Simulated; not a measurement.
# EuC2, PBE: a self-consistent calculation at fixed positions

Program: an electronic-structure code (development build), plane waves with its own PAW datasets. The cell is a known structure type with other elements put in, then strained and with its atoms displaced. It was generated, and needn't be a real material.

## Input

Lengths are in Å, energies in eV and positions fractional. Keys for the starting density, mixing and convergence are left out.

```yaml
crystal:
  lattice:
    - [-0.060018, 4.34804, 0.008269]
    - [4.070977, -0.060018, -0.072287]
    - [2.064918, 2.137211, -3.371461]
  atoms:
    - { symbol: Eu, position: [0.004267, 0.011692, 0.998733] }
    - { symbol: C, position: [0.398732, 0.408717, 0.211921] }
    - { symbol: C, position: [0.586052, 0.588803, 0.804668] }
kpoints:
  mp_grid: { grid: [5, 5, 5], shift: [0.0, 0.0, 0.0] }
magnetization:
  spin_polarized: false
scf:
  occupations: { method: fermi_dirac, width: 0.0525 }
  lower_state_search: "off"
hamiltonian:
  pseudopotentials: { kind: paw }
  xc: pbe
basis:
  ecutwfc: 420
```

## Result

- Free energy: -9261.0525 eV per cell, -3087.0175 eV per atom (its zero depends on the PAW datasets)
- Energy extrapolated to zero smearing: -9260.9359 eV per cell
- Valence electrons: 25
- k-points at the start of the run: 63
- Spin: not polarised

Electrons near each atom are the smooth valence density's integral over a sphere (radii in Å: Eu 1.40, C 1.06). The spheres may overlap, only waves up to 11 Å⁻¹ are summed, and the values aren't ionic charges.

| Atom | Electrons |
|---|---|
| Eu 1 | 14.60 |
| C 2 | 3.93 |
| C 3 | 3.93 |

Long-wave Fourier components of the smooth valence density, as the integral over the cell of the density times exp(-iG·r), in electrons:

| h k l | d, Å | Re | Im |
|---|---|---|---|
| 1 0 0 | 3.648 | 6.49 | -0.53 |
| 1 0 1 | 3.637 | 6.85 | -0.20 |
| 0 1 1 | 3.530 | 6.83 | -0.54 |
| 0 1 0 | 3.420 | 6.18 | -0.82 |
| 0 0 1 | 3.338 | 11.7 | 0.02 |
| 1 -1 0 | 3.013 | 14.5 | 0.65 |
| 1 1 1 | 2.929 | 14.0 | -0.85 |
| 1 -1 -1 | 2.269 | 7.89 | 0.35 |
| 1 1 2 | 2.228 | 7.38 | -0.61 |
| 1 -1 1 | 2.206 | 7.72 | 0.36 |
| 1 1 0 | 2.176 | 7.81 | -0.61 |
| 2 0 1 | 2.173 | 9.58 | -0.18 |
| 0 2 1 | 2.034 | 8.50 | -0.94 |
| 1 0 -1 | 1.983 | 6.48 | -0.14 |

A later search on this cell and these settings reached a state 4.4 meV per atom lower, so the state above isn't the ground state. Spin polarisation was switched off, and a magnetic state may lie much lower.
